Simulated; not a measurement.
# GdCuGa3, r2SCAN: a self-consistent calculation at fixed positions

Program: an electronic-structure code (development build), plane waves with its own PAW datasets. The cell is strained, with displaced atoms. It was generated, and needn't be a real material.

## Input

Lengths are in Å, energies in eV and positions fractional. Keys for the starting density, mixing and convergence are left out.

```yaml
crystal:
  lattice:
    - [-0.239228, 4.116352, -0.147151]
    - [4.038133, -0.239228, -0.063351]
    - [1.98045, 2.126702, -5.260007]
  atoms:
    - { symbol: Gd, position: [0.089272, 0.087052, 0.784782] }
    - { symbol: Cu, position: [0.553246, 0.55636, 0.952211] }
    - { symbol: Ga, position: [0.85241, 0.338101, 0.286093] }
    - { symbol: Ga, position: [0.374542, 0.867259, 0.269142] }
    - { symbol: Ga, position: [0.745543, 0.753445, 0.532999] }
kpoints:
  mp_grid: { grid: [5, 5, 4], shift: [0.0, 0.0, 0.0] }
magnetization:
  spin_polarized: false
scf:
  occupations: { method: fermi_dirac }
  lower_state_search: standard
hamiltonian:
  pseudopotentials: { kind: paw }
  xc: r2scan
basis:
  ecutwfc: 500
```

## Result

- Free energy: -27341.5702 eV per cell, -5468.3140 eV per atom (its zero depends on the PAW datasets)
- Energy extrapolated to zero smearing: -27341.4949 eV per cell
- Valence electrons: 76
- k-points at the start of the run: 51
- Spin: not polarised

Electrons near each atom are the smooth valence density's integral over a sphere (radii in Å: Gd 1.40, Cu 1.40, Ga 1.40). The spheres may overlap, only waves up to 11 Å⁻¹ are summed, and the values aren't ionic charges.

| Atom | Electrons |
|---|---|
| Gd 1 | 15.94 |
| Cu 2 | 18.93 |
| Ga 3 | 12.34 |
| Ga 4 | 12.29 |
| Ga 5 | 12.74 |

Long-wave Fourier components of the smooth valence density, as its integral over the cell times exp(-iG·r), in electrons:

| h k l | d, Å | Re | Im |
|---|---|---|---|
| 0 0 1 | 5.142 | 4.70 | -0.52 |
| 1 0 1 | 3.899 | -8.79 | -0.37 |
| 0 1 1 | 3.789 | -10.2 | -0.62 |
| 1 0 0 | 3.703 | -5.92 | 9.76 |
| 0 1 0 | 3.693 | -2.68 | 8.15 |
| 1 -1 0 | 3.051 | 16.2 | 1.86 |
| 1 0 2 | 2.729 | -15.7 | 13.0 |
| 1 1 1 | 2.708 | 13.4 | -5.36 |
| 0 1 2 | 2.657 | -14.8 | 12.0 |
| 1 -1 1 | 2.656 | 10.8 | 31.3 |
| 1 -1 -1 | 2.593 | 8.50 | -31.5 |
| 0 0 2 | 2.571 | -5.02 | 13.7 |
| 0 1 -1 | 2.560 | -11.0 | -6.36 |
| 1 0 -1 | 2.534 | -12.9 | -10.2 |

This state isn't known to be the ground state.
